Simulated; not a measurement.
# Mo2F6, r2SCAN: a self-consistent calculation at fixed positions

Program: an electronic-structure code (development build), plane waves with its own PAW datasets. The cell is a known structure type with other elements put in, at an estimated volume. It was generated, and needn't be a real material.

## Input

Lengths are in Å, energies in eV and positions fractional. Keys for the starting density, mixing and convergence are left out.

```yaml
crystal:
  lattice:
    - [2.443097, 4.231564, 0.0]
    - [-2.443097, 4.231564, 0.0]
    - [-2.443097, 1.410519, 4.697638]
  atoms:
    - { symbol: Mo, position: [0.3333, 0.3334, 0.9999] }
    - { symbol: Mo, position: [0.6667, 0.6666, 0.0001] }
    - { symbol: F, position: [0.078, 0.1773, 0.234] }
    - { symbol: F, position: [0.7447, 0.844, 0.234] }
    - { symbol: F, position: [0.4113, 0.5107, 0.234] }
    - { symbol: F, position: [0.922, 0.8227, 0.766] }
    - { symbol: F, position: [0.2553, 0.156, 0.766] }
    - { symbol: F, position: [0.5887, 0.4893, 0.766] }
kpoints:
  mp_grid: { grid: [5, 5, 4], shift: [0.0, 0.0, 0.0] }
magnetization:
  spin_polarized: false
scf:
  occupations: { method: cold, width: 0.1402 }
  lower_state_search: "off"
hamiltonian:
  pseudopotentials: { kind: paw }
  xc: r2scan
basis:
  ecutwfc: 500
```

## Result

- Free energy: -14793.8206 eV per cell, -1849.2276 eV per atom (its zero depends on the PAW datasets)
- Energy extrapolated to zero smearing: -14793.8211 eV per cell
- Valence electrons: 70
- k-points at the start of the run: 51
- Spin: not polarised

Electrons near each atom are the smooth valence density's integral over a sphere (radii in Å: Mo 1.40, F 0.96). The spheres may overlap, only waves up to 11 Å⁻¹ are summed, and the values aren't ionic charges.

| Atom | Electrons |
|---|---|
| Mo 1 | 13.47 |
| Mo 2 | 13.47 |
| F 3 | 6.83 |
| F 4 | 6.83 |
| F 5 | 6.83 |
| F 6 | 6.83 |
| F 7 | 6.83 |
| F 8 | 6.83 |

Long-wave Fourier components of the smooth valence density, as the integral over the cell of the density times exp(-iG·r), in electrons:

| h k l | d, Å | Re | Im |
|---|---|---|---|
| 0 0 1 | 4.698 | 24.7 | 0.00 |
| 1 1 0 | 4.053 | -9.61 | 0.00 |
| 0 1 1 | 4.053 | -9.61 | 0.00 |
| 1 0 0 | 4.053 | -9.61 | 0.00 |
| 1 1 1 | 3.628 | -8.97 | 0.00 |
| 0 1 0 | 3.628 | -8.97 | 0.00 |
| 1 0 -1 | 3.628 | -8.97 | 0.00 |
| 0 1 2 | 2.708 | -6.94 | 0.00 |
| 1 0 1 | 2.708 | -6.94 | 0.00 |
| 1 1 -1 | 2.708 | -6.94 | 0.00 |
| 1 2 1 | 2.443 | -2.30 | 0.00 |
| 2 1 0 | 2.443 | -2.30 | 0.00 |
| 1 -1 -1 | 2.443 | -2.30 | 0.00 |
| 0 0 2 | 2.349 | -15.6 | 0.00 |

This state isn't known to be the ground state.
